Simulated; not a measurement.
# LaN6B3Eu4, PBE: a self-consistent calculation at fixed positions

Program: an electronic-structure code (development build), plane waves with its own PAW datasets. The cell is a known structure type with other elements put in, then strained and with its atoms displaced. It was generated, and needn't be a real material.

## Input

Lengths are in Å, energies in eV and positions fractional. Keys for the starting density, mixing and convergence are left out.

```yaml
crystal:
  lattice:
    - [-4.009207, 3.656668, 3.731662]
    - [3.91148, -3.949941, 3.927208]
    - [3.921359, 3.862093, -4.024935]
  atoms:
    - { symbol: La, position: [0.002833, 0.00223, 0.006147] }
    - { symbol: "N", position: [0.986994, 0.309485, 0.310223] }
    - { symbol: "N", position: [0.316805, 0.990768, 0.314543] }
    - { symbol: "N", position: [0.983177, 0.678564, 0.674827] }
    - { symbol: "N", position: [0.669876, 0.997538, 0.681813] }
    - { symbol: "N", position: [0.311651, 0.32023, 0.988374] }
    - { symbol: "N", position: [0.685254, 0.683026, 0.993568] }
    - { symbol: B, position: [0.997835, 0.499893, 0.506452] }
    - { symbol: B, position: [0.500979, 0.00085, 0.500829] }
    - { symbol: B, position: [0.499234, 0.501212, 0.995061] }
    - { symbol: Eu, position: [0.490043, 0.508134, 0.492035] }
    - { symbol: Eu, position: [0.499954, 0.986831, 0.000113] }
    - { symbol: Eu, position: [0.001958, 0.0021, 0.497664] }
    - { symbol: Eu, position: [0.99874, 0.507453, 0.006599] }
kpoints:
  mp_grid: { grid: [4, 4, 4], shift: [0.5, 0.0, 0.0] }
magnetization:
  spin_polarized: false
scf:
  occupations: { method: fermi_dirac }
  lower_state_search: "off"
hamiltonian:
  pseudopotentials: { kind: paw }
  xc: pbe
basis:
  ecutwfc: 420
```

## Result

- Free energy: -44074.3103 eV per cell, -3148.1650 eV per atom (its zero depends on the PAW datasets)
- Energy extrapolated to zero smearing: -44072.6813 eV per cell
- Valence electrons: 118
- k-points at the start of the run: 32
- Spin: not polarised

Electrons near each atom are the smooth valence density's integral over a sphere (radii in Å: La 1.40, N 1.02, B 1.15, Eu 1.40). The spheres may overlap, only waves up to 11 Å⁻¹ are summed, and the values aren't ionic charges.

| Atom | Electrons |
|---|---|
| La 1 | 8.59 |
| N 2 | 4.95 |
| N 3 | 5.09 |
| N 4 | 4.98 |
| N 5 | 5.09 |
| N 6 | 5.02 |
| N 7 | 5.02 |
| B 8 | 3.70 |
| B 9 | 4.37 |
| B 10 | 3.99 |
| Eu 11 | 14.80 |
| Eu 12 | 14.78 |
| Eu 13 | 14.75 |
| Eu 14 | 14.75 |

Long-wave Fourier components of the smooth valence density, as its integral over the cell times exp(-iG·r), in electrons:

| h k l | d, Å | Re | Im |
|---|---|---|---|
| 0 1 -1 | 5.573 | 6.96 | 0.69 |
| 1 0 -1 | 5.542 | 7.52 | 1.60 |
| 1 -1 0 | 5.483 | 7.00 | 1.94 |
| 0 1 0 | 5.397 | 7.26 | 2.46 |
| 0 0 1 | 5.351 | 7.23 | -1.30 |
| 1 0 0 | 5.156 | 6.91 | -0.39 |
| 1 -1 -1 | 3.915 | -24.9 | -0.87 |
| 1 1 -1 | 3.820 | -24.6 | 1.52 |
| 1 -1 1 | 3.750 | -23.9 | -0.14 |
| 1 1 -2 | 3.223 | -7.52 | -2.53 |
| 1 0 -2 | 3.205 | -7.57 | 1.62 |
| 1 -2 0 | 3.201 | -8.58 | 1.15 |
| 0 2 -1 | 3.192 | -7.69 | 3.16 |
| 1 -2 1 | 3.188 | -7.55 | 3.64 |

This state isn't known to be the ground state.
